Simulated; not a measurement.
# PdRuSi2Lu, PBE +U: a self-consistent calculation at fixed positions

Program: an electronic-structure code (development build), plane waves with its own PAW datasets. The cell is a crystal's, with a point defect. It was generated, and needn't be a real material.

## Input

Lengths are in Å, energies in eV and positions fractional. Keys for the starting density, mixing and convergence are left out.

```yaml
crystal:
  lattice:
    - [-0.019028, 4.099268, 0.01471]
    - [4.078456, -0.019028, -0.00582]
    - [2.036724, 2.022402, -4.945824]
  atoms:
    - { symbol: Pd, position: [0.716916, 0.222865, 0.482569], spin: 1, spin_axis: [-0.83677, 0.32966, -0.43719] }
    - { symbol: Ru, position: [0.324085, 0.738503, 0.441225], spin: 2, spin_axis: [-0.08071, 0.02683, -0.99638] }
    - { symbol: Si, position: [0.33234, 0.342529, 0.308063] }
    - { symbol: Si, position: [0.659426, 0.612858, 0.73088] }
    - { symbol: Lu, position: [0.975198, 0.984525, 0.041736] }
kpoints:
  mp_grid: { grid: [5, 5, 4], shift: [0.0, 0.5, 0.0] }
magnetization:
  noncollinear: true
  spin_orbit: false
scf:
  occupations: { method: fermi_dirac, width: 0.0847 }
hamiltonian:
  pseudopotentials: { kind: paw }
  xc: pbe
  hubbard:
    projectors: all-electron-ortho-atomic
    sites: [{ species: Ru, l: d, u_eff: 1.18 }]
basis:
  ecutwfc: 420
```

## Result

- Free energy: -28855.8955 eV per cell, -5771.1791 eV per atom (its zero depends on the PAW datasets)
- Energy extrapolated to zero smearing: -28855.8614 eV per cell
- Valence electrons: 67
- k-points at the start of the run: 100
- Spin: spinor wavefunctions, with every site's spin moment under 0.01 μB

Electrons near each atom are the smooth valence density's integral over a sphere (radii in Å: Pd 1.40, Ru 1.40, Si 1.40, Lu 1.40). The spheres may overlap, only waves up to 11 Å⁻¹ are summed, and the values aren't ionic charges.

| Atom | Electrons |
|---|---|
| Pd 1 | 17.95 |
| Ru 2 | 15.88 |
| Si 3 | 4.87 |
| Si 4 | 3.60 |
| Lu 5 | 22.85 |

Eigenvalues of the Hubbard occupation matrices (spin and orbital together):

- Ru 2 4d: 0.69 0.69 0.76 0.76 0.79 0.79 0.81 0.81 0.82 0.82

Long-wave Fourier components of the smooth valence density, as its integral over the cell times exp(-iG·r), in electrons:

| h k l | d, Å | Re | Im |
|---|---|---|---|
| 0 0 1 | 4.950 | -8.08 | -11.8 |
| 1 0 0 | 3.797 | 9.08 | 5.81 |
| 1 0 1 | 3.778 | 22.0 | -3.05 |
| 0 1 1 | 3.775 | 18.2 | -0.72 |
| 0 1 0 | 3.767 | 18.3 | -0.20 |
| 1 -1 0 | 2.905 | -0.76 | 5.25 |
| 1 1 1 | 2.878 | -0.70 | -5.19 |
| 1 0 -1 | 2.580 | 22.6 | 1.94 |
| 0 1 2 | 2.569 | 13.1 | -10.3 |
| 0 1 -1 | 2.562 | 12.5 | 7.95 |
| 1 0 2 | 2.562 | 13.5 | -4.56 |
| 1 -1 -1 | 2.513 | 28.8 | -2.25 |
| 1 -1 1 | 2.498 | 32.4 | -3.02 |
| 1 1 0 | 2.491 | 30.8 | 4.36 |

This state isn't known to be the ground state.
